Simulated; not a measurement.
# Sc4Sb4, a composed functional: a self-consistent calculation at fixed positions

Program: an electronic-structure code (development build), plane waves with its own PAW datasets. The cell is strained, with displaced atoms. It was generated, and needn't be a real material.

## Input

Lengths are in Å, energies in eV and positions fractional. Keys for the starting density, mixing and convergence are left out.

```yaml
crystal:
  lattice:
    - [-2.853003, 2.788953, 5.697021]
    - [2.699945, -2.954545, 5.703288]
    - [2.864838, 2.960113, -0.079663]
  atoms:
    - { symbol: Sc, position: [0.198946, 0.266802, 0.978247] }
    - { symbol: Sc, position: [0.221365, 0.753988, 0.475316] }
    - { symbol: Sc, position: [0.751859, 0.206724, 0.55263] }
    - { symbol: Sc, position: [0.722014, 0.774828, 0.936144] }
    - { symbol: Sb, position: [0.030873, 0.022015, 0.02797] }
    - { symbol: Sb, position: [0.028243, 0.484702, 0.521756] }
    - { symbol: Sb, position: [0.485872, 0.046288, 0.488069] }
    - { symbol: Sb, position: [0.472312, 0.50493, 0.96292] }
kpoints:
  mp_grid: { grid: [3, 3, 5], shift: [0.5, 0.0, 0.0] }
magnetization:
  spin_polarized: false
scf:
  occupations: { method: fermi_dirac }
  lower_state_search: "off"
hamiltonian:
  pseudopotentials: { kind: paw }
  xc: { exchange: r2scan, correlation: pbe }
basis:
  ecutwfc: 500
```

## Result

- Free energy: -34562.4699 eV per cell, -4320.3087 eV per atom (its zero depends on the PAW datasets)
- Energy extrapolated to zero smearing: -34562.4534 eV per cell
- Valence electrons: 104
- k-points at the start of the run: 23
- Spin: not polarised

Electrons near each atom are the smooth valence density's integral over a sphere (radii in Å: Sc 1.40, Sb 1.40). The spheres may overlap, only waves up to 11 Å⁻¹ are summed, and the values aren't ionic charges.

| Atom | Electrons |
|---|---|
| Sc 1 | 9.97 |
| Sc 2 | 9.60 |
| Sc 3 | 9.65 |
| Sc 4 | 9.37 |
| Sb 5 | 13.60 |
| Sb 6 | 13.52 |
| Sb 7 | 13.48 |
| Sb 8 | 13.34 |

Long-wave Fourier components of the smooth valence density, as the integral over the cell of the density times exp(-iG·r), in electrons:

| h k l | d, Å | Re | Im |
|---|---|---|---|
| 0 1 0 | 6.541 | 2.60 | -6.24 |
| 1 0 0 | 6.537 | 2.92 | -7.91 |
| 1 1 0 | 5.697 | -0.71 | 2.86 |
| 0 0 1 | 4.115 | -0.51 | 6.82 |
| 1 -1 0 | 3.992 | 0.27 | 6.89 |
| 0 1 -1 | 3.563 | -2.60 | 6.89 |
| 1 0 1 | 3.490 | -4.90 | -3.38 |
| 1 0 -1 | 3.475 | 5.01 | 1.12 |
| 1 2 0 | 3.430 | 1.11 | 0.29 |
| 2 1 0 | 3.429 | -2.26 | -7.29 |
| 0 1 1 | 3.408 | -0.18 | -3.61 |
| 1 1 -1 | 3.399 | 13.0 | -6.48 |
| 1 1 1 | 3.276 | 10.6 | -11.2 |
| 0 2 0 | 3.270 | 10.8 | -6.38 |

This state isn't known to be the ground state.
